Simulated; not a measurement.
# Nb2O8La2, PBE: a self-consistent calculation at fixed positions

Program: an electronic-structure code (development build), plane waves with its own PAW datasets. The cell is strained, with displaced atoms. It was generated, and needn't be a real material.

## Input

Lengths are in Å, energies in eV and positions fractional. Keys for the starting density, mixing and convergence are left out.

```yaml
crystal:
  lattice:
    - [-0.010003, 5.515518, -0.005159]
    - [5.49845, -0.010003, -0.025959]
    - [2.772264, 2.75833, -5.872857]
  atoms:
    - { symbol: Nb, position: [0.002406, 0.000408, 0.001293] }
    - { symbol: Nb, position: [0.745758, 0.248155, 0.498128] }
    - { symbol: O, position: [0.246379, 0.32674, 0.830811] }
    - { symbol: O, position: [0.079459, 0.175294, 0.328174] }
    - { symbol: O, position: [0.920982, 0.846624, 0.830339] }
    - { symbol: O, position: [0.583073, 0.496914, 0.327082] }
    - { symbol: O, position: [0.503928, 0.919201, 0.671014] }
    - { symbol: O, position: [0.67141, 0.075986, 0.175019] }
    - { symbol: O, position: [0.820179, 0.409065, 0.676085] }
    - { symbol: O, position: [0.165169, 0.751487, 0.172285] }
    - { symbol: La, position: [0.506192, 0.498981, 0.999752] }
    - { symbol: La, position: [0.24755, 0.750871, 0.499654] }
kpoints:
  mp_grid: { grid: [4, 4, 3], shift: [0.0, 0.5, 0.5] }
magnetization:
  spin_polarized: false
scf:
  occupations: { method: fermi_dirac }
  lower_state_search: "off"
hamiltonian:
  pseudopotentials: { kind: paw }
  xc: pbe
basis:
  ecutwfc: 420
```

## Result

- Free energy: -26162.1658 eV per cell, -2180.1805 eV per atom (its zero depends on the PAW datasets)
- Energy extrapolated to zero smearing: -26162.1658 eV per cell
- Valence electrons: 96
- k-points at the start of the run: 24
- Spin: not polarised

Electrons near each atom are the smooth valence density's integral over a sphere (radii in Å: Nb 1.40, O 0.95, La 1.40). The spheres may overlap, only waves up to 11 Å⁻¹ are summed, and the values aren't ionic charges.

| Atom | Electrons |
|---|---|
| Nb 1 | 12.10 |
| Nb 2 | 12.01 |
| O 3 | 5.73 |
| O 4 | 5.70 |
| O 5 | 5.71 |
| O 6 | 5.70 |
| O 7 | 5.73 |
| O 8 | 5.71 |
| O 9 | 5.69 |
| O 10 | 5.70 |
| La 11 | 8.14 |
| La 12 | 8.13 |

Long-wave Fourier components of the smooth valence density, as its integral over the cell times exp(-iG·r), in electrons:

| h k l | d, Å | Re | Im |
|---|---|---|---|
| 0 0 1 | 5.857 | 0.19 | -0.33 |
| 0 1 1 | 4.996 | 4.77 | 4.90 |
| 1 0 1 | 4.994 | 4.95 | -4.78 |
| 1 0 0 | 4.986 | 4.44 | 5.10 |
| 0 1 0 | 4.959 | 5.35 | -5.28 |
| 1 -1 0 | 3.901 | 0.30 | -0.04 |
| 1 1 1 | 3.887 | 0.28 | -1.40 |
| 1 -1 -1 | 3.255 | 23.5 | -0.32 |
| 1 1 2 | 3.251 | 23.0 | 0.16 |
| 1 -1 1 | 3.239 | 24.2 | 0.13 |
| 1 1 0 | 3.227 | 24.0 | 0.05 |
| 0 1 2 | 3.198 | 7.60 | -6.73 |
| 1 0 2 | 3.190 | 6.99 | 6.80 |
| 1 0 -1 | 3.184 | 7.67 | -6.92 |

This state isn't known to be the ground state.
